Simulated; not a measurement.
# Hf2Ge2Cl2, r2SCAN: a self-consistent calculation at fixed positions

Program: an electronic-structure code (development build), plane waves with its own PAW datasets. The cell is a known structure type with other elements put in, at an estimated volume. It was generated, and needn't be a real material.

## Input

Lengths are in Å, energies in eV and positions fractional. Keys for the starting density, mixing and convergence are left out.

```yaml
crystal:
  lattice:
    - [3.697264, 0.0, 0.0]
    - [0.0, 3.697264, 0.0]
    - [0.0, 0.0, 8.474169]
  atoms:
    - { symbol: Hf, position: [0.0, 0.5, 0.259] }
    - { symbol: Hf, position: [0.5, 0.0, 0.741] }
    - { symbol: Ge, position: [0.0, 0.0, 0.0] }
    - { symbol: Ge, position: [0.5, 0.5, 0.0] }
    - { symbol: Cl, position: [0.0, 0.5, 0.615] }
    - { symbol: Cl, position: [0.5, 0.0, 0.385] }
kpoints:
  mp_grid: { grid: [5, 5, 2], shift: [0.0, 0.0, 0.5] }
magnetization:
  spin_polarized: false
scf:
  occupations: { method: fermi_dirac, width: 0.0899 }
  lower_state_search: "off"
hamiltonian:
  pseudopotentials: { kind: paw }
  xc: r2scan
basis:
  ecutwfc: 500
```

## Result

- Free energy: -42243.0316 eV per cell, -7040.5053 eV per atom (its zero depends on the PAW datasets)
- Energy extrapolated to zero smearing: -42242.9883 eV per cell
- Valence electrons: 94
- k-points at the start of the run: 6
- Spin: not polarised

Electrons near each atom are the smooth valence density's integral over a sphere (radii in Å: Hf 1.40, Ge 1.40, Cl 1.28). The spheres may overlap, only waves up to 11 Å⁻¹ are summed, and the values aren't ionic charges.

| Atom | Electrons |
|---|---|
| Hf 1 | 23.82 |
| Hf 2 | 23.82 |
| Ge 3 | 13.26 |
| Ge 4 | 13.26 |
| Cl 5 | 6.29 |
| Cl 6 | 6.29 |

Long-wave Fourier components of the smooth valence density, as its integral over the cell times exp(-iG·r), in electrons:

| h k l | d, Å | Re | Im |
|---|---|---|---|
| 0 0 1 | 8.474 | 14.3 | 0.00 |
| 0 0 2 | 4.237 | -17.2 | 0.00 |
| 0 1 1 | 3.389 | 0.00 | 32.0 |
| 0 1 -1 | 3.389 | 0.00 | -32.0 |
| 1 0 1 | 3.389 | 0.00 | -32.0 |
| 1 0 -1 | 3.389 | 0.00 | 32.0 |
| 0 0 3 | 2.825 | 27.4 | 0.00 |
| 0 1 2 | 2.786 | 0.00 | 2.62 |
| 0 1 -2 | 2.786 | 0.00 | -2.62 |
| 1 0 2 | 2.786 | 0.00 | -2.62 |
| 1 0 -2 | 2.786 | 0.00 | 2.62 |
| 1 1 0 | 2.614 | -19.1 | 0.00 |
| 1 -1 0 | 2.614 | -19.1 | 0.00 |
| 1 1 1 | 2.498 | 22.8 | 0.00 |

This state isn't known to be the ground state.
